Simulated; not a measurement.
# Cd8Pd4, r2SCAN: a self-consistent calculation at fixed positions

Program: an electronic-structure code (development build), plane waves with its own PAW datasets. The cell is a known structure type with other elements put in, at an estimated volume. It was generated, and needn't be a real material.

## Input

Lengths are in Å, energies in eV and positions fractional. Keys for the starting density, mixing and convergence are left out.

```yaml
crystal:
  lattice:
    - [5.648951, 0.0, 0.0]
    - [0.0, 7.261731, 0.0]
    - [-1.354203, 0.0, 5.640659]
  atoms:
    - { symbol: Cd, position: [0.017, 0.085, 0.269] }
    - { symbol: Cd, position: [0.983, 0.585, 0.231] }
    - { symbol: Cd, position: [0.983, 0.915, 0.731] }
    - { symbol: Cd, position: [0.017, 0.415, 0.769] }
    - { symbol: Cd, position: [0.54, 0.332, 0.263] }
    - { symbol: Cd, position: [0.46, 0.832, 0.237] }
    - { symbol: Cd, position: [0.46, 0.668, 0.737] }
    - { symbol: Cd, position: [0.54, 0.168, 0.763] }
    - { symbol: Pd, position: [0.236, 0.628, 0.997] }
    - { symbol: Pd, position: [0.764, 0.128, 0.503] }
    - { symbol: Pd, position: [0.764, 0.372, 0.003] }
    - { symbol: Pd, position: [0.236, 0.872, 0.497] }
kpoints:
  mp_grid: { grid: [4, 3, 3], shift: [0.5, 0.5, 0.0] }
magnetization:
  spin_polarized: false
scf:
  occupations: { method: fermi_dirac }
  lower_state_search: "off"
hamiltonian:
  pseudopotentials: { kind: paw }
  xc: r2scan
basis:
  ecutwfc: 500
```

## Result

- Free energy: -94072.0812 eV per cell, -7839.3401 eV per atom (its zero depends on the PAW datasets)
- Energy extrapolated to zero smearing: -94072.0309 eV per cell
- Valence electrons: 232
- k-points at the start of the run: 12
- Spin: not polarised

Electrons near each atom are the smooth valence density's integral over a sphere (radii in Å: Cd 1.40, Pd 1.40). The spheres may overlap, only waves up to 11 Å⁻¹ are summed, and the values aren't ionic charges.

| Atom | Electrons |
|---|---|
| Cd 1 | 19.34 |
| Cd 2 | 19.34 |
| Cd 3 | 19.34 |
| Cd 4 | 19.34 |
| Cd 5 | 19.32 |
| Cd 6 | 19.32 |
| Cd 7 | 19.32 |
| Cd 8 | 19.32 |
| Pd 9 | 18.41 |
| Pd 10 | 18.41 |
| Pd 11 | 18.41 |
| Pd 12 | 18.41 |

Long-wave Fourier components of the smooth valence density, as its integral over the cell times exp(-iG·r), in electrons:

| h k l | d, Å | Re | Im |
|---|---|---|---|
| 1 0 0 | 5.493 | 7.35 | 0.00 |
| 0 1 1 | 4.455 | -44.9 | 0.00 |
| 0 1 -1 | 4.455 | -44.9 | 0.00 |
| 1 1 0 | 4.381 | 52.6 | 0.00 |
| 1 -1 0 | 4.381 | -52.6 | 0.00 |
| 1 1 -1 | 3.822 | 1.84 | 0.00 |
| 1 -1 -1 | 3.822 | 1.84 | 0.00 |
| 0 2 0 | 3.631 | -3.98 | 0.00 |
| 1 1 1 | 3.185 | -23.4 | 0.00 |
| 1 -1 1 | 3.185 | -23.4 | 0.00 |
| 0 2 1 | 3.053 | 0.06 | 0.00 |
| 0 2 -1 | 3.053 | -0.06 | 0.00 |
| 1 2 0 | 3.029 | 52.7 | 0.00 |
| 1 -2 0 | 3.029 | 52.7 | 0.00 |

This state isn't known to be the ground state.
